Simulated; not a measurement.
# S2LaRb, PBE: a self-consistent calculation at fixed positions

Program: an electronic-structure code (development build), plane waves with its own PAW datasets. The cell is a known structure type with other elements put in, then strained and with its atoms displaced. It was generated, and needn't be a real material.

## Input

Lengths are in Å, energies in eV and positions fractional. Keys for the starting density, mixing and convergence are left out.

```yaml
crystal:
  lattice:
    - [4.375276, 0.043358, 0.021667]
    - [-2.150088, 3.584984, 0.067636]
    - [0.013611, -2.242836, 7.601397]
  atoms:
    - { symbol: S, position: [0.236817, 0.540783, 0.66801] }
    - { symbol: S, position: [0.791817, 0.608304, 0.272579] }
    - { symbol: La, position: [0.377312, 0.051873, 0.473487] }
    - { symbol: Rb, position: [0.87312, 0.917155, 0.995859] }
kpoints:
  mp_grid: { grid: [5, 5, 3], shift: [0.5, 0.0, 0.0] }
magnetization:
  spin_polarized: false
scf:
  occupations: { method: fermi_dirac }
  lower_state_search: "off"
hamiltonian:
  pseudopotentials: { kind: paw }
  xc: pbe
basis:
  ecutwfc: 420
```

## Result

- Free energy: -11328.0610 eV per cell, -2832.0152 eV per atom (its zero depends on the PAW datasets)
- Energy extrapolated to zero smearing: -11328.0610 eV per cell
- Valence electrons: 32
- k-points at the start of the run: 38
- Spin: not polarised

Electrons near each atom are the smooth valence density's integral over a sphere (radii in Å: S 1.32, La 1.40, Rb 1.40). The spheres may overlap, only waves up to 11 Å⁻¹ are summed, and the values aren't ionic charges.

| Atom | Electrons |
|---|---|
| S 1 | 5.42 |
| S 2 | 5.47 |
| La 3 | 8.33 |
| Rb 4 | 7.52 |

Long-wave Fourier components of the smooth valence density, as its integral over the cell times exp(-iG·r), in electrons:

| h k l | d, Å | Re | Im |
|---|---|---|---|
| 0 0 1 | 7.648 | -4.74 | -1.95 |
| 0 0 2 | 3.824 | 5.10 | -0.05 |
| 1 0 0 | 3.741 | 1.09 | -0.15 |
| 1 -1 0 | 3.667 | 2.87 | -3.26 |
| 1 0 -1 | 3.552 | 1.26 | 8.42 |
| 0 1 -1 | 3.537 | 0.58 | 4.28 |
| 1 -1 1 | 3.513 | 0.71 | 2.86 |
| 0 1 0 | 3.481 | 3.15 | 3.87 |
| 1 0 1 | 3.197 | 11.0 | 7.40 |
| 1 -1 -1 | 3.133 | 12.3 | 5.57 |
| 0 1 -2 | 2.994 | 10.2 | -4.28 |
| 0 1 1 | 2.895 | 2.20 | 1.96 |
| 1 0 -2 | 2.872 | 1.57 | -0.05 |
| 1 -1 2 | 2.864 | 5.31 | -0.46 |

This state isn't known to be the ground state.
